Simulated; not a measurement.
# YGe2Rh2H4PtNa2, a composed functional: a self-consistent calculation at fixed positions

Program: an electronic-structure code (development build), plane waves with its own PAW datasets. The cell is a stack of two films. It was generated, and needn't be a real material.

## Input

Lengths are in Å, energies in eV and positions fractional. Keys for the starting density, mixing and convergence are left out.

```yaml
crystal:
  lattice:
    - [4.479269, -0.001475, -0.014499]
    - [-2.128329, 4.848272, 0.012971]
    - [-0.02688, 0.010328, 8.330521]
  atoms:
    - { symbol: "Y", position: [0.772774, 0.370934, 0.137256] }
    - { symbol: Ge, position: [0.437916, 0.717895, 0.325692] }
    - { symbol: Ge, position: [0.228135, 0.271749, 0.427456] }
    - { symbol: Rh, position: [0.498876, 0.824919, 0.039053] }
    - { symbol: Rh, position: [0.02089, 0.925991, 0.262893] }
    - { symbol: H, position: [0.679515, 0.830416, 0.827606] }
    - { symbol: H, position: [0.242767, 0.424019, 0.830716] }
    - { symbol: H, position: [0.364793, 0.224271, 0.611047] }
    - { symbol: H, position: [0.848173, 0.664513, 0.605249] }
    - { symbol: Pt, position: [0.548699, 0.538031, 0.709156] }
    - { symbol: Na, position: [0.884871, 0.167005, 0.610494] }
    - { symbol: Na, position: [0.18992, 0.894361, 0.849637] }
kpoints:
  mp_grid: { grid: [5, 4, 2], shift: [0.0, 0.0, 0.5] }
magnetization:
  spin_polarized: false
scf:
  occupations: { method: gaussian, width: 0.0648 }
  lower_state_search: "off"
hamiltonian:
  pseudopotentials: { kind: paw }
  xc:
    exchange: { pbe: { weight: 1.0, kappa: 1.003, mu: 0.1223 } }
    correlation: pbesol
basis:
  ecutwfc: 420
```

## Result

- Free energy: -40377.3873 eV per cell, -3364.7823 eV per atom (its zero depends on the PAW datasets)
- Energy extrapolated to zero smearing: -40377.3794 eV per cell
- Valence electrons: 113
- k-points at the start of the run: 20
- Spin: not polarised

Electrons near each atom are the smooth valence density's integral over a sphere (radii in Å: Y 1.40, Ge 1.40, Rh 1.40, H 0.66, Pt 1.40, Na 1.40). The spheres may overlap, only waves up to 11 Å⁻¹ are summed, and the values aren't ionic charges.

| Atom | Electrons |
|---|---|
| Y 1 | 8.79 |
| Ge 2 | 13.19 |
| Ge 3 | 13.56 |
| Rh 4 | 16.32 |
| Rh 5 | 16.47 |
| H 6 | 0.67 |
| H 7 | 0.70 |
| H 8 | 0.72 |
| H 9 | 0.78 |
| Pt 10 | 17.40 |
| Na 11 | 8.72 |
| Na 12 | 8.66 |

Long-wave Fourier components of the smooth valence density, as its integral over the cell times exp(-iG·r), in electrons:

| h k l | d, Å | Re | Im |
|---|---|---|---|
| 0 0 1 | 8.330 | -3.74 | -13.3 |
| 0 1 0 | 4.848 | 4.68 | 15.0 |
| 0 1 1 | 4.194 | 15.2 | 6.33 |
| 0 1 -1 | 4.185 | 1.41 | 32.9 |
| 0 0 2 | 4.165 | -15.6 | -0.24 |
| 1 0 0 | 4.101 | -12.9 | -8.18 |
| 1 -1 0 | 4.031 | 19.3 | 13.5 |
| 1 0 -1 | 3.686 | -2.51 | 15.1 |
| 1 0 1 | 3.672 | -15.4 | -1.36 |
| 1 -1 -1 | 3.638 | -26.7 | -9.28 |
| 1 -1 1 | 3.619 | -16.3 | -3.02 |
| 0 1 2 | 3.163 | -4.49 | -4.53 |
| 0 1 -2 | 3.155 | 13.1 | -19.4 |
| 1 0 -2 | 2.929 | -32.0 | -5.32 |

This state isn't known to be the ground state.
